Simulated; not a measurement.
# Y2P2Ca, PBE: a self-consistent calculation at fixed positions

Program: an electronic-structure code (development build), plane waves with its own PAW datasets. The cell is a known structure type with other elements put in, then strained and with its atoms displaced. It was generated, and needn't be a real material.

## Input

Lengths are in Å, energies in eV and positions fractional. Keys for the starting density, mixing and convergence are left out.

```yaml
crystal:
  lattice:
    - [2.181549, 3.982259, 0.067564]
    - [-2.194902, 3.989968, 0.053719]
    - [0.023439, 0.118543, 7.541076]
  atoms:
    - { symbol: "Y", position: [0.316442, 0.306255, 0.627587] }
    - { symbol: "Y", position: [0.666813, 0.66976, 0.386347] }
    - { symbol: P, position: [0.365225, 0.311002, 0.271847] }
    - { symbol: P, position: [0.69332, 0.648633, 0.74639] }
    - { symbol: Ca, position: [0.963456, 0.991967, 0.973439] }
kpoints:
  mp_grid: { grid: [5, 5, 3], shift: [0.5, 0.0, 0.0] }
magnetization:
  spin_polarized: false
scf:
  occupations: { method: fermi_dirac }
  lower_state_search: "off"
hamiltonian:
  pseudopotentials: { kind: paw }
  xc: pbe
basis:
  ecutwfc: 420
```

## Result

- Free energy: -11029.9786 eV per cell, -2205.9957 eV per atom (its zero depends on the PAW datasets)
- Energy extrapolated to zero smearing: -11029.9096 eV per cell
- Valence electrons: 42
- k-points at the start of the run: 38
- Spin: not polarised

Electrons near each atom are the smooth valence density's integral over a sphere (radii in Å: Y 1.40, P 1.39, Ca 1.40). The spheres may overlap, only waves up to 11 Å⁻¹ are summed, and the values aren't ionic charges.

| Atom | Electrons |
|---|---|
| Y 1 | 9.13 |
| Y 2 | 9.06 |
| P 3 | 4.62 |
| P 4 | 4.69 |
| Ca 5 | 8.35 |

Long-wave Fourier components of the smooth valence density, as its integral over the cell times exp(-iG·r), in electrons:

| h k l | d, Å | Re | Im |
|---|---|---|---|
| 0 0 1 | 7.538 | -5.89 | 2.13 |
| 1 1 0 | 3.985 | -4.94 | 1.00 |
| 0 1 0 | 3.842 | -1.56 | -0.47 |
| 1 0 0 | 3.830 | -2.36 | 1.72 |
| 0 0 2 | 3.769 | 1.60 | 2.74 |
| 1 1 1 | 3.569 | 9.28 | 2.11 |
| 1 1 -1 | 3.479 | 14.1 | 2.81 |
| 1 0 1 | 3.443 | 13.3 | 3.49 |
| 0 1 1 | 3.436 | 13.2 | 1.41 |
| 0 1 -1 | 3.410 | 6.47 | -0.37 |
| 1 0 -1 | 3.387 | 6.89 | -0.51 |
| 1 1 2 | 2.781 | 12.5 | 3.13 |
| 1 0 2 | 2.714 | -2.43 | 2.45 |
| 0 1 2 | 2.703 | -2.11 | 2.03 |

This state isn't known to be the ground state.
